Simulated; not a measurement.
# Ni2CaS2, PBE +U: a self-consistent calculation at fixed positions

Program: an electronic-structure code (development build), plane waves with its own PAW datasets. The cell is a known structure type with other elements put in, then strained and with its atoms displaced. It was generated, and needn't be a real material.

## Input

Lengths are in Å, energies in eV and positions fractional. Keys for the starting density, mixing and convergence are left out.

```yaml
crystal:
  lattice:
    - [1.910855, 3.333722, 0.018394]
    - [-1.906264, 3.331071, 0.0095]
    - [0.014725, 0.026663, 6.318346]
  atoms:
    - { symbol: Ni, position: [0.339021, 0.322539, 0.374159], spin: 2.0 }
    - { symbol: Ni, position: [0.646908, 0.68871, 0.614359], spin: -2.0 }
    - { symbol: Ca, position: [0.967517, 0.017083, 0.993289] }
    - { symbol: S, position: [0.351889, 0.322267, 0.756113] }
    - { symbol: S, position: [0.673804, 0.66492, 0.259683] }
kpoints:
  mp_grid: { grid: [5, 5, 3], shift: [0.0, 0.0, 0.0] }
magnetization:
  spin_polarized: true
scf:
  occupations: { method: fermi_dirac }
hamiltonian:
  pseudopotentials: { kind: paw }
  xc: pbe
  hubbard:
    sites: [{ species: Ni, l: d, u_eff: 6.11 }]
    projectors: all-electron-ortho-atomic
basis:
  ecutwfc: 420
```

## Result

- Free energy: -15300.9736 eV per cell, -3060.1947 eV per atom (its zero depends on the PAW datasets)
- Energy extrapolated to zero smearing: -15300.9736 eV per cell
- Valence electrons: 58
- k-points at the start of the run: 38
- Spin: collinear
- Total spin moment of the cell: about 0.0 μB

Electrons near each atom are the smooth valence density's integral over a sphere (radii in Å: Ni 1.38, Ca 1.40, S 1.32). The spheres may overlap, only waves up to 11 Å⁻¹ are summed, and the values aren't ionic charges. The spin moments are the program's own, from other spheres that don't overlap.

| Atom | Electrons | Spin moment, μB |
|---|---|---|
| Ni 1 | 17.71 | 0.91 |
| Ni 2 | 17.74 | -0.90 |
| Ca 3 | 8.67 | 0.00 |
| S 4 | 5.61 | -0.01 |
| S 5 | 5.65 | 0.00 |

Long-wave Fourier components of the smooth valence density, as its integral over the cell times exp(-iG·r), in electrons:

| h k l | d, Å | Re | Im |
|---|---|---|---|
| 0 0 1 | 6.318 | -16.0 | -0.51 |
| 1 1 0 | 3.332 | -11.8 | 0.61 |
| 1 0 0 | 3.314 | -13.5 | 0.74 |
| 0 1 0 | 3.310 | -8.49 | -0.35 |
| 0 0 2 | 3.159 | 1.78 | 1.19 |
| 1 1 1 | 2.958 | 27.1 | 2.38 |
| 1 0 1 | 2.945 | 5.61 | 0.55 |
| 1 1 -1 | 2.937 | 4.42 | 0.51 |
| 0 1 1 | 2.932 | 1.14 | -0.51 |
| 0 1 -1 | 2.932 | 25.8 | -3.06 |
| 1 0 -1 | 2.925 | 27.4 | 1.29 |
| 1 1 2 | 2.302 | -15.1 | -1.11 |
| 1 0 2 | 2.296 | 24.0 | 2.98 |
| 0 1 2 | 2.286 | 26.3 | 0.69 |

A later search on this cell and these settings reached a state 1.1 meV per atom lower, so the state above isn't the ground state.
